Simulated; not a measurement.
# Se2O8Lu4, r2SCAN: a self-consistent calculation at fixed positions

Program: an electronic-structure code (development build), plane waves with its own PAW datasets. The cell is a known structure type with other elements put in, at an estimated volume. It was generated, and needn't be a real material.

## Input

Lengths are in Å, energies in eV and positions fractional. Keys for the starting density, mixing and convergence are left out.

```yaml
crystal:
  lattice:
    - [-3.116962, 0.0, 5.193914]
    - [3.116962, 0.0, 5.193914]
    - [3.116962, 6.434259, 0.0]
  atoms:
    - { symbol: Se, position: [0.125, 0.125, 0.25] }
    - { symbol: Se, position: [0.875, 0.875, 0.75] }
    - { symbol: O, position: [0.3036, 0.1386, 0.1018] }
    - { symbol: O, position: [0.1386, 0.3036, 0.3982] }
    - { symbol: O, position: [0.2596, 0.7982, 0.3982] }
    - { symbol: O, position: [0.7982, 0.2596, 0.1018] }
    - { symbol: O, position: [0.6964, 0.8614, 0.8982] }
    - { symbol: O, position: [0.8614, 0.6964, 0.6018] }
    - { symbol: O, position: [0.7404, 0.2018, 0.6018] }
    - { symbol: O, position: [0.2018, 0.7404, 0.8982] }
    - { symbol: Lu, position: [0.441, 0.441, 0.25] }
    - { symbol: Lu, position: [0.809, 0.809, 0.25] }
    - { symbol: Lu, position: [0.559, 0.559, 0.75] }
    - { symbol: Lu, position: [0.191, 0.191, 0.75] }
kpoints:
  mp_grid: { grid: [4, 4, 3], shift: [0.0, 0.0, 0.0] }
magnetization:
  spin_polarized: false
scf:
  occupations: { method: gaussian, width: 0.0254 }
  lower_state_search: "off"
hamiltonian:
  pseudopotentials: { kind: paw }
  xc: r2scan
basis:
  ecutwfc: 500
```

## Result

- Free energy: -74473.6400 eV per cell, -5319.5457 eV per atom (its zero depends on the PAW datasets)
- Energy extrapolated to zero smearing: -74473.6380 eV per cell
- Valence electrons: 180
- k-points at the start of the run: 17
- Spin: not polarised

Electrons near each atom are the smooth valence density's integral over a sphere (radii in Å: Se 1.40, O 0.95, Lu 1.40). The spheres may overlap, only waves up to 11 Å⁻¹ are summed, and the values aren't ionic charges.

| Atom | Electrons |
|---|---|
| Se 1 | 17.83 |
| Se 2 | 17.83 |
| O 3 | 5.83 |
| O 4 | 5.83 |
| O 5 | 5.83 |
| O 6 | 5.83 |
| O 7 | 5.83 |
| O 8 | 5.83 |
| O 9 | 5.83 |
| O 10 | 5.83 |
| Lu 11 | 22.81 |
| Lu 12 | 22.81 |
| Lu 13 | 22.81 |
| Lu 14 | 22.81 |

Long-wave Fourier components of the smooth valence density, as its integral over the cell times exp(-iG·r), in electrons:

| h k l | d, Å | Re | Im |
|---|---|---|---|
| 0 1 0 | 4.936 | 0.61 | 0.00 |
| 0 1 1 | 4.936 | -0.61 | 0.00 |
| 1 0 0 | 4.936 | 0.61 | 0.00 |
| 1 0 -1 | 4.936 | 0.61 | 0.00 |
| 1 1 1 | 4.042 | 19.9 | 0.00 |
| 1 1 -1 | 4.042 | -19.9 | 0.00 |
| 0 1 2 | 3.345 | -9.72 | 0.00 |
| 0 1 -1 | 3.345 | 9.72 | 0.00 |
| 1 0 1 | 3.345 | -9.72 | 0.00 |
| 1 0 -2 | 3.345 | -9.72 | 0.00 |
| 0 0 2 | 3.217 | -82.9 | 0.00 |
| 1 2 0 | 2.947 | -66.5 | 0.00 |
| 1 2 1 | 2.947 | -66.5 | 0.00 |
| 2 1 0 | 2.947 | -66.5 | 0.00 |

This state isn't known to be the ground state.
